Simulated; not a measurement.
# KMgF3, PBE: a self-consistent calculation at fixed positions

Program: an electronic-structure code (development build), plane waves with its own PAW datasets. The cell matches entry 9006363 of the Crystallography Open Database, at 1.040 times its volume per atom.

## Input

Lengths are in Å, energies in eV and positions fractional. Keys for the starting density, mixing and convergence are left out.

```yaml
crystal:
  lattice:
    - [4.037884, 0.0, 0.0]
    - [0.0, 4.037884, 0.0]
    - [0.0, 0.0, 4.037884]
  atoms:
    - { symbol: K, position: [0.5, 0.5, 0.5] }
    - { symbol: Mg, position: [0.0, 0.0, 0.0] }
    - { symbol: F, position: [0.5, 0.0, 0.0] }
    - { symbol: F, position: [0.0, 0.5, 0.0] }
    - { symbol: F, position: [0.0, 0.0, 0.5] }
kpoints:
  mp_grid: { grid: [5, 5, 5], shift: [0.0, 0.0, 0.0] }
magnetization:
  spin_polarized: false
scf:
  occupations: { method: fermi_dirac, width: 0.0186 }
  lower_state_search: "off"
hamiltonian:
  pseudopotentials: { kind: paw }
  xc: pbe
basis:
  ecutwfc: 420
```

## Result

- Free energy: -5894.7356 eV per cell, -1178.9471 eV per atom (its zero depends on the PAW datasets)
- Energy extrapolated to zero smearing: -5894.7356 eV per cell
- Valence electrons: 40
- k-points at the start of the run: 10
- Spin: not polarised

Electrons near each atom are the smooth valence density's integral over a sphere (radii in Å: K 1.40, Mg 1.40, F 0.96). The spheres may overlap, only waves up to 11 Å⁻¹ are summed, and the values aren't ionic charges.

| Atom | Electrons |
|---|---|
| K 1 | 7.83 |
| Mg 2 | 9.71 |
| F 3 | 6.75 |
| F 4 | 6.75 |
| F 5 | 6.75 |

Long-wave Fourier components of the smooth valence density, as its integral over the cell times exp(-iG·r), in electrons:

| h k l | d, Å | Re | Im |
|---|---|---|---|
| 0 0 1 | 4.038 | 7.82 | 0.00 |
| 0 1 0 | 4.038 | 7.82 | 0.00 |
| 1 0 0 | 4.038 | 7.82 | 0.00 |
| 0 1 1 | 2.855 | 6.36 | 0.00 |
| 0 1 -1 | 2.855 | 6.36 | 0.00 |
| 1 0 1 | 2.855 | 6.36 | 0.00 |
| 1 0 -1 | 2.855 | 6.36 | 0.00 |
| 1 1 0 | 2.855 | 6.36 | 0.00 |
| 1 -1 0 | 2.855 | 6.36 | 0.00 |
| 1 1 1 | 2.331 | -11.5 | 0.00 |
| 1 1 -1 | 2.331 | -11.5 | 0.00 |
| 1 -1 1 | 2.331 | -11.5 | 0.00 |
| 1 -1 -1 | 2.331 | -11.5 | 0.00 |
| 0 0 2 | 2.019 | 21.0 | 0.00 |

This state isn't known to be the ground state.
